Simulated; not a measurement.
# Si2Pt2Th, r2SCAN: a self-consistent calculation at fixed positions

Program: an electronic-structure code (development build), plane waves with its own PAW datasets. The cell is strained, with displaced atoms. It was generated, and needn't be a real material.

## Input

Lengths are in Å, energies in eV and positions fractional. Keys for the starting density, mixing and convergence are left out.

```yaml
crystal:
  lattice:
    - [0.056052, 4.325994, -0.074812]
    - [4.251802, 0.056052, 0.066785]
    - [2.077142, 2.277036, -4.868384]
  atoms:
    - { symbol: Si, position: [0.378307, 0.364061, 0.256026] }
    - { symbol: Si, position: [0.615826, 0.603689, 0.746762] }
    - { symbol: Pt, position: [0.735437, 0.255529, 0.500593] }
    - { symbol: Pt, position: [0.273181, 0.762109, 0.499998] }
    - { symbol: Th, position: [0.005, 0.021666, 0.00022] }
kpoints:
  mp_grid: { grid: [5, 5, 4], shift: [0.0, 0.0, 0.5] }
magnetization:
  spin_polarized: false
scf:
  occupations: { method: fermi_dirac, width: 0.06 }
  lower_state_search: "off"
hamiltonian:
  pseudopotentials: { kind: paw }
  xc: r2scan
basis:
  ecutwfc: 500
```

## Result

- Free energy: -39601.3108 eV per cell, -7920.2622 eV per atom (its zero depends on the PAW datasets)
- Energy extrapolated to zero smearing: -39601.2962 eV per cell
- Valence electrons: 56
- k-points at the start of the run: 50
- Spin: not polarised

Electrons near each atom are the smooth valence density's integral over a sphere (radii in Å: Si 1.40, Pt 1.40, Th 1.40). The spheres may overlap, only waves up to 11 Å⁻¹ are summed, and the values aren't ionic charges.

| Atom | Electrons |
|---|---|
| Si 1 | 3.83 |
| Si 2 | 3.87 |
| Pt 3 | 17.35 |
| Pt 4 | 17.33 |
| Th 5 | 8.49 |

Long-wave Fourier components of the smooth valence density, as its integral over the cell times exp(-iG·r), in electrons:

| h k l | d, Å | Re | Im |
|---|---|---|---|
| 0 0 1 | 4.860 | -22.1 | 0.05 |
| 1 0 1 | 4.003 | 6.59 | -0.32 |
| 0 1 0 | 3.940 | 3.61 | -1.15 |
| 1 0 0 | 3.899 | -0.10 | -0.15 |
| 0 1 1 | 3.848 | 2.73 | -1.02 |
| 1 1 1 | 3.072 | -15.9 | 1.50 |
| 1 -1 0 | 2.990 | -15.9 | -0.43 |
| 1 0 2 | 2.638 | 1.64 | -0.03 |
| 0 1 -1 | 2.618 | 3.15 | -0.25 |
| 1 -1 1 | 2.602 | 21.3 | 0.79 |
| 1 1 2 | 2.599 | 21.0 | -2.10 |
| 1 1 0 | 2.594 | 21.2 | -1.97 |
| 1 0 -1 | 2.550 | 5.47 | -0.11 |
| 0 1 2 | 2.538 | 3.56 | -0.29 |

This state isn't known to be the ground state.
